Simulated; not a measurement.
# O2NH3, LC-ωPBE: a self-consistent calculation at fixed positions

Program: an electronic-structure code (development build), plane waves with its own PAW datasets. The system is an isolated atom, molecule or cluster in a periodic box.

## Input

Lengths are in Å, energies in eV and positions fractional. Keys for the starting density, mixing and convergence are left out.

```yaml
crystal:
  lattice:
    - [10.333432, 0.0, 0.0]
    - [0.0, 12.270165, 0.0]
    - [0.0, 0.0, 10.740968]
  atoms:
    - { symbol: O, position: [0.551378023, 0.56976797, 0.567581765] }
    - { symbol: O, position: [0.560139, 0.485239319, 0.500906685] }
    - { symbol: "N", position: [0.444355468, 0.433069015, 0.481177579] }
    - { symbol: H, position: [0.526002463, 0.629567043, 0.516890991] }
    - { symbol: H, position: [0.452443079, 0.370432957, 0.423171677] }
    - { symbol: H, position: [0.439861, 0.386980881, 0.576828323] }
kpoints:
  mp_grid: { grid: [1, 1, 1], shift: [0, 0, 0] }
magnetization:
  spin_polarized: false
scf:
  occupations: { method: fermi_dirac }
hamiltonian:
  pseudopotentials: { kind: paw }
  xc: lc_wpbe
basis:
  ecutwfc: 420
```

## Result

- Free energy: -1563.2485 eV per cell, -260.5414 eV per atom (its zero depends on the PAW datasets)
- Valence electrons: 20
- k-points at the start of the run: 1
- Spin: not polarised

Electrons near each atom are the smooth valence density's integral over a sphere (radii in Å: O 0.95, N 1.02, H 0.66). The spheres may overlap, only waves up to 11 Å⁻¹ are summed, and the values aren't ionic charges.

| Atom | Electrons |
|---|---|
| O 1 | 6.21 |
| O 2 | 6.24 |
| N 3 | 5.47 |
| H 4 | 1.10 |
| H 5 | 1.01 |
| H 6 | 0.75 |

Long-wave Fourier components of the smooth valence density, as its integral over the cell times exp(-iG·r), in electrons:

| h k l | d, Å | Re | Im |
|---|---|---|---|
| 0 1 0 | 12.270 | -17.8 | -0.61 |
| 0 0 1 | 10.741 | -18.6 | 2.04 |
| 1 0 0 | 10.333 | -18.1 | 1.93 |
| 0 1 1 | 8.082 | 15.3 | -1.10 |
| 0 1 -1 | 8.082 | 18.0 | 2.50 |
| 1 1 0 | 7.904 | 14.4 | -1.46 |
| 1 -1 0 | 7.904 | 17.8 | -2.44 |
| 1 0 1 | 7.447 | 15.9 | -3.66 |
| 1 0 -1 | 7.447 | 17.8 | 0.10 |
| 1 1 1 | 6.366 | -11.4 | 2.63 |
| 1 1 -1 | 6.366 | -15.6 | -0.16 |
| 1 -1 1 | 6.366 | -17.0 | 4.31 |
| 1 -1 -1 | 6.366 | -16.2 | 0.44 |
| 0 2 0 | 6.135 | 12.4 | 0.92 |

This state isn't known to be the ground state.
